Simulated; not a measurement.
# P2Co2Nb8, a composed functional: a self-consistent calculation at fixed positions

Program: an electronic-structure code (development build), plane waves with its own PAW datasets. The cell matches entry 1533943 of the Crystallography Open Database, at 1.003 times its volume per atom.

## Input

Lengths are in Å, energies in eV and positions fractional. Keys for the starting density, mixing and convergence are left out.

```yaml
crystal:
  lattice:
    - [6.124501, 0.0, 0.0]
    - [0.0, 6.124501, 0.0]
    - [0.0, 0.0, 5.001309]
  atoms:
    - { symbol: P, position: [0.5, 0.5, 0.25] }
    - { symbol: P, position: [0.5, 0.5, 0.75] }
    - { symbol: Co, position: [0.0, 0.0, 0.25] }
    - { symbol: Co, position: [0.0, 0.0, 0.75] }
    - { symbol: Nb, position: [0.162, 0.662, 0.0] }
    - { symbol: Nb, position: [0.338, 0.162, 0.0] }
    - { symbol: Nb, position: [0.838, 0.338, 0.0] }
    - { symbol: Nb, position: [0.662, 0.838, 0.0] }
    - { symbol: Nb, position: [0.162, 0.338, 0.5] }
    - { symbol: Nb, position: [0.338, 0.838, 0.5] }
    - { symbol: Nb, position: [0.838, 0.662, 0.5] }
    - { symbol: Nb, position: [0.662, 0.162, 0.5] }
kpoints:
  mp_grid: { grid: [3, 3, 4], shift: [0.5, 0.5, 0.0] }
magnetization:
  spin_polarized: false
scf:
  occupations: { method: fermi_dirac }
  lower_state_search: "off"
hamiltonian:
  pseudopotentials: { kind: paw }
  xc: { exchange: { rpbe: 0.77, slater: 0.23 }, correlation: pbe }
basis:
  ecutwfc: 420
```

## Result

- Free energy: -47894.2409 eV per cell, -3991.1867 eV per atom (its zero depends on the PAW datasets)
- Energy extrapolated to zero smearing: -47894.0653 eV per cell
- Valence electrons: 148
- k-points at the start of the run: 9
- Spin: not polarised

Electrons near each atom are the smooth valence density's integral over a sphere (radii in Å: P 1.39, Co 1.39, Nb 1.40). The spheres may overlap, only waves up to 11 Å⁻¹ are summed, and the values aren't ionic charges.

| Atom | Electrons |
|---|---|
| P 1 | 5.22 |
| P 2 | 5.22 |
| Co 3 | 17.25 |
| Co 4 | 17.25 |
| Nb 5 | 11.44 |
| Nb 6 | 11.44 |
| Nb 7 | 11.44 |
| Nb 8 | 11.44 |
| Nb 9 | 11.44 |
| Nb 10 | 11.44 |
| Nb 11 | 11.44 |
| Nb 12 | 11.44 |

Long-wave Fourier components of the smooth valence density, as its integral over the cell times exp(-iG·r), in electrons:

| h k l | d, Å | Re | Im |
|---|---|---|---|
| 0 1 0 | 6.125 | 23.7 | 0.00 |
| 1 0 0 | 6.125 | 23.7 | 0.00 |
| 1 1 0 | 4.331 | 14.7 | 0.00 |
| 1 -1 0 | 4.331 | 14.7 | 0.00 |
| 0 2 0 | 3.062 | 4.18 | 0.00 |
| 2 0 0 | 3.062 | 4.18 | 0.00 |
| 1 2 0 | 2.739 | 21.2 | 0.00 |
| 1 -2 0 | 2.739 | 21.2 | 0.00 |
| 2 1 0 | 2.739 | 21.2 | 0.00 |
| 2 -1 0 | 2.739 | 21.2 | 0.00 |
| 0 0 2 | 2.501 | 17.9 | 0.00 |
| 1 2 1 | 2.402 | -30.6 | 0.00 |
| 1 2 -1 | 2.402 | -30.6 | 0.00 |
| 1 -2 1 | 2.402 | 30.6 | 0.00 |

This state isn't known to be the ground state.
